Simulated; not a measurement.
# In2Sb2, a composed functional: a self-consistent calculation at fixed positions

Program: an electronic-structure code (development build), plane waves with its own PAW datasets. The cell is strained, with displaced atoms. It was generated, and needn't be a real material.

## Input

Lengths are in Å, energies in eV and positions fractional. Keys for the starting density, mixing and convergence are left out.

```yaml
crystal:
  lattice:
    - [5.48575, 2.790005, -0.068738]
    - [-0.092517, 5.758073, -0.07994]
    - [-0.0157, -0.041983, 3.059845]
  atoms:
    - { symbol: In, position: [0.063001, 0.969011, 0.928321] }
    - { symbol: In, position: [0.983108, 0.51894, 0.978098] }
    - { symbol: Sb, position: [0.51517, 0.237429, 0.215141] }
    - { symbol: Sb, position: [0.521089, 0.756804, 0.336532] }
kpoints:
  mp_grid: { grid: [3, 4, 6], shift: [0.0, 0.5, 0.0] }
magnetization:
  spin_polarized: false
scf:
  occupations: { method: fermi_dirac, width: 0.0351 }
  lower_state_search: "off"
hamiltonian:
  pseudopotentials: { kind: paw }
  xc: { exchange: rpw86, correlation: pbe }
basis:
  ecutwfc: 420
```

## Result

- Free energy: -24360.0912 eV per cell, -6090.0228 eV per atom (its zero depends on the PAW datasets)
- Energy extrapolated to zero smearing: -24360.0866 eV per cell
- Valence electrons: 56
- k-points at the start of the run: 36
- Spin: not polarised

Electrons near each atom are the smooth valence density's integral over a sphere (radii in Å: In 1.40, Sb 1.40). The spheres may overlap, only waves up to 11 Å⁻¹ are summed, and the values aren't ionic charges.

| Atom | Electrons |
|---|---|
| In 1 | 11.57 |
| In 2 | 11.58 |
| Sb 3 | 13.15 |
| Sb 4 | 13.26 |

Long-wave Fourier components of the smooth valence density, as its integral over the cell times exp(-iG·r), in electrons:

| h k l | d, Å | Re | Im |
|---|---|---|---|
| 1 0 0 | 5.530 | -4.11 | -0.18 |
| 0 1 0 | 5.174 | 1.35 | 3.28 |
| 1 1 0 | 5.038 | -2.11 | -1.74 |
| 1 -1 0 | 3.151 | -1.91 | -6.02 |
| 2 1 0 | 3.059 | 0.44 | -5.38 |
| 0 0 1 | 3.059 | 11.8 | -12.2 |
| 1 2 0 | 2.877 | 31.4 | -2.32 |
| 2 0 0 | 2.765 | 27.8 | -7.23 |
| 1 0 -1 | 2.689 | 12.1 | -20.4 |
| 1 0 1 | 2.664 | 17.3 | 16.2 |
| 0 1 -1 | 2.656 | 0.88 | -4.91 |
| 1 1 -1 | 2.650 | -1.61 | 1.66 |
| 0 1 1 | 2.610 | -2.26 | -2.78 |
| 0 2 0 | 2.587 | -3.10 | 0.38 |

This state isn't known to be the ground state.
